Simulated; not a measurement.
# EuSi2Pt2, a composed functional: a self-consistent calculation at fixed positions

Program: an electronic-structure code (development build), plane waves with its own PAW datasets. The cell is a known structure type with other elements put in, at an estimated volume. It was generated, and needn't be a real material.

## Input

Lengths are in Å, energies in eV and positions fractional. Keys for the starting density, mixing and convergence are left out.

```yaml
crystal:
  lattice:
    - [0.0, 4.291776, 0.0]
    - [4.291776, 0.0, 0.0]
    - [2.145888, 2.145888, -5.06144]
  atoms:
    - { symbol: Eu, position: [0.0, 0.0, 0.0], spin: 7.0 }
    - { symbol: Si, position: [0.375, 0.375, 0.25], spin: 0.0 }
    - { symbol: Si, position: [0.625, 0.625, 0.75], spin: 0.0 }
    - { symbol: Pt, position: [0.75, 0.25, 0.5], spin: 0.0 }
    - { symbol: Pt, position: [0.25, 0.75, 0.5], spin: 0.0 }
kpoints:
  mp_grid: { grid: [5, 5, 4], shift: [0, 0, 0] }
magnetization:
  spin_polarized: true
scf:
  occupations: { method: fermi_dirac, width: 0.017 }
hamiltonian:
  pseudopotentials: { kind: paw }
  xc:
    exchange: pbe
    correlation: pbe
    exx: [{ coeff: 0.381, omega: 1.116 }, { coeff: 0.06 }]
basis:
  ecutwfc: 420
```

## Result

- Free energy: -35096.9642 eV per cell, -7019.3928 eV per atom (its zero depends on the PAW datasets)
- Energy extrapolated to zero smearing: -35096.9638 eV per cell
- Valence electrons: 61
- k-points at the start of the run: 33
- Spin: collinear
- Total spin moment of the cell: about 6.9 μB

Electrons near each atom are the smooth valence density's integral over a sphere (radii in Å: Eu 1.40, Si 1.40, Pt 1.40). The spheres may overlap, only waves up to 11 Å⁻¹ are summed, and the values aren't ionic charges. The spin moments are the program's own, from other spheres that don't overlap.

| Atom | Electrons | Spin moment, μB |
|---|---|---|
| Eu 1 | 14.86 | 6.86 |
| Si 2 | 3.59 | -0.01 |
| Si 3 | 3.59 | -0.01 |
| Pt 4 | 17.16 | -0.01 |
| Pt 5 | 17.16 | -0.01 |

Long-wave Fourier components of the smooth valence density, as its integral over the cell times exp(-iG·r), in electrons:

| h k l | d, Å | Re | Im |
|---|---|---|---|
| 0 0 1 | 5.061 | -16.3 | 0.00 |
| 0 1 0 | 3.951 | 9.26 | 0.00 |
| 0 1 1 | 3.951 | 9.26 | 0.00 |
| 1 0 0 | 3.951 | 9.26 | 0.00 |
| 1 0 1 | 3.951 | 9.26 | 0.00 |
| 1 1 1 | 3.035 | -10.0 | 0.00 |
| 1 -1 0 | 3.035 | -10.0 | 0.00 |
| 0 1 2 | 2.653 | 9.61 | 0.00 |
| 0 1 -1 | 2.653 | 9.61 | 0.00 |
| 1 0 2 | 2.653 | 9.61 | 0.00 |
| 1 0 -1 | 2.653 | 9.61 | 0.00 |
| 1 1 0 | 2.603 | 27.2 | 0.00 |
| 1 1 2 | 2.603 | 27.2 | 0.00 |
| 1 -1 1 | 2.603 | 27.2 | 0.00 |

This state isn't known to be the ground state.
